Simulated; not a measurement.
# La2Fe2As2O2, r2SCAN +U: a self-consistent calculation at fixed positions

Program: an electronic-structure code (development build), plane waves with its own PAW datasets. The cell matches entry 4107570 of the Crystallography Open Database, at 1.020 times its volume per atom.

## Input

Lengths are in Å, energies in eV and positions fractional. Keys for the starting density, mixing and convergence are left out.

```yaml
crystal:
  lattice:
    - [4.061486, 0.0, 0.0]
    - [0.0, 4.061486, 0.0]
    - [0.0, 0.0, 8.797556]
  atoms:
    - { symbol: La, position: [0.25, 0.25, 0.14154] }
    - { symbol: La, position: [0.75, 0.75, 0.85846] }
    - { symbol: Fe, position: [0.75, 0.25, 0.5], spin: 4.0 }
    - { symbol: Fe, position: [0.25, 0.75, 0.5], spin: 4.0 }
    - { symbol: As, position: [0.25, 0.25, 0.6512] }
    - { symbol: As, position: [0.75, 0.75, 0.3488] }
    - { symbol: O, position: [0.75, 0.25, 0.0] }
    - { symbol: O, position: [0.25, 0.75, 0.0] }
kpoints:
  mp_grid: { grid: [5, 5, 2], shift: [0.5, 0.5, 0.5] }
magnetization:
  spin_polarized: true
scf:
  occupations: { method: methfessel_paxton, width: 0.0415 }
hamiltonian:
  pseudopotentials: { kind: paw }
  xc: r2scan
  hubbard:
    projectors: all-electron-ortho-atomic
    sites:
      - { species: Fe, l: d, u_eff: 5.08 }
      - { species: O, l: p, u_eff: 0.0 }
    v: [{ species: [Fe, O], l: [d, p], v: 1.09, r_cut: 5.279 }]
basis:
  ecutwfc: 500
```

## Result

- Free energy: -32373.8509 eV per cell, -4046.7314 eV per atom (its zero depends on the PAW datasets)
- Energy extrapolated to zero smearing: -32373.8509 eV per cell
- Valence electrons: 96
- k-points at the start of the run: 25 (the crystal's symmetry wasn't imposed)
- Spin: collinear
- Total spin moment of the cell: about 0.0 μB

Electrons near each atom are the smooth valence density's integral over a sphere (radii in Å: La 1.40, Fe 1.40, As 1.40, O 0.95). The spheres may overlap, only waves up to 11 Å⁻¹ are summed, and the values aren't ionic charges. The spin moments are the program's own, from other spheres that don't overlap.

| Atom | Electrons | Spin moment, μB |
|---|---|---|
| La 1 | 8.24 | 0.00 |
| La 2 | 8.24 | 0.00 |
| Fe 3 | 15.54 | -3.32 |
| Fe 4 | 15.54 | 3.32 |
| As 5 | 14.48 | 0.00 |
| As 6 | 14.48 | 0.00 |
| O 7 | 5.74 | 0.01 |
| O 8 | 5.74 | -0.01 |

Long-wave Fourier components of the smooth valence density, as its integral over the cell times exp(-iG·r), in electrons:

| h k l | d, Å | Re | Im |
|---|---|---|---|
| 0 0 1 | 8.798 | -23.3 | 0.00 |
| 0 0 2 | 4.399 | 26.9 | 0.00 |
| 0 1 1 | 3.688 | 10.3 | 0.00 |
| 0 1 -1 | 3.688 | -10.3 | 0.00 |
| 1 0 1 | 3.688 | 10.3 | 0.00 |
| 1 0 -1 | 3.688 | -10.3 | 0.00 |
| 0 1 2 | 2.984 | -27.0 | 0.00 |
| 0 1 -2 | 2.984 | 27.0 | 0.00 |
| 1 0 2 | 2.984 | -27.0 | 0.00 |
| 1 0 -2 | 2.984 | 27.0 | 0.00 |
| 0 0 3 | 2.933 | -1.09 | 0.00 |
| 1 1 0 | 2.872 | 4.01 | 0.00 |
| 1 -1 0 | 2.872 | -4.01 | 0.00 |
| 1 1 1 | 2.730 | -6.19 | 0.00 |

This state isn't known to be the ground state.
